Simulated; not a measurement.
# Sb4Pd2Nd2, r2SCAN: a self-consistent calculation at fixed positions

Program: an electronic-structure code (development build), plane waves with its own PAW datasets. The cell matches entry 1526716 of the Crystallography Open Database, at 0.992 times its volume per atom.

## Input

Lengths are in Å, energies in eV and positions fractional. Keys for the starting density, mixing and convergence are left out.

```yaml
crystal:
  lattice:
    - [4.428775, 0.0, 0.0]
    - [0.0, 4.428775, 0.0]
    - [0.0, 0.0, 9.678768]
  atoms:
    - { symbol: Sb, position: [0.75, 0.25, 0.5] }
    - { symbol: Sb, position: [0.25, 0.75, 0.5] }
    - { symbol: Pd, position: [0.75, 0.25, 0.0] }
    - { symbol: Pd, position: [0.25, 0.75, 0.0] }
    - { symbol: Nd, position: [0.25, 0.25, 0.2546] }
    - { symbol: Nd, position: [0.75, 0.75, 0.7454] }
    - { symbol: Sb, position: [0.25, 0.25, 0.6545] }
    - { symbol: Sb, position: [0.75, 0.75, 0.3455] }
kpoints:
  mp_grid: { grid: [4, 4, 2], shift: [0.5, 0.5, 0.5] }
magnetization:
  spin_polarized: false
scf:
  occupations: { method: fermi_dirac }
  lower_state_search: standard
hamiltonian:
  pseudopotentials: { kind: paw }
  xc: r2scan
basis:
  ecutwfc: 500
```

## Result

- Free energy: -54648.6543 eV per cell, -6831.0818 eV per atom (its zero depends on the PAW datasets)
- Energy extrapolated to zero smearing: -54648.3071 eV per cell
- Valence electrons: 124
- k-points at the start of the run: 16 (the crystal's symmetry wasn't imposed)
- Spin: not polarised

Electrons near each atom are the smooth valence density's integral over a sphere (radii in Å: Sb 1.40, Pd 1.40, Nd 1.40). The spheres may overlap, only waves up to 11 Å⁻¹ are summed, and the values aren't ionic charges.

| Atom | Electrons |
|---|---|
| Sb 1 | 13.61 |
| Sb 2 | 13.61 |
| Pd 3 | 17.02 |
| Pd 4 | 17.02 |
| Nd 5 | 11.58 |
| Nd 6 | 11.58 |
| Sb 7 | 13.48 |
| Sb 8 | 13.48 |

Long-wave Fourier components of the smooth valence density, as its integral over the cell times exp(-iG·r), in electrons:

| h k l | d, Å | Re | Im |
|---|---|---|---|
| 0 0 1 | 9.679 | -10.3 | 0.00 |
| 0 0 2 | 4.839 | 25.5 | 0.00 |
| 0 1 1 | 4.027 | 0.34 | 0.00 |
| 0 1 -1 | 4.027 | -0.34 | 0.00 |
| 1 0 1 | 4.027 | 0.34 | 0.00 |
| 1 0 -1 | 4.027 | -0.35 | 0.00 |
| 0 1 2 | 3.267 | -16.6 | 0.00 |
| 0 1 -2 | 3.267 | 16.6 | 0.00 |
| 1 0 2 | 3.267 | -16.6 | 0.00 |
| 1 0 -2 | 3.267 | 16.6 | 0.00 |
| 0 0 3 | 3.226 | 25.7 | 0.00 |
| 1 1 0 | 3.132 | 10.3 | 0.00 |
| 1 -1 0 | 3.132 | -10.3 | 0.00 |
| 1 1 1 | 2.979 | 15.9 | 0.00 |

This state isn't known to be the ground state.
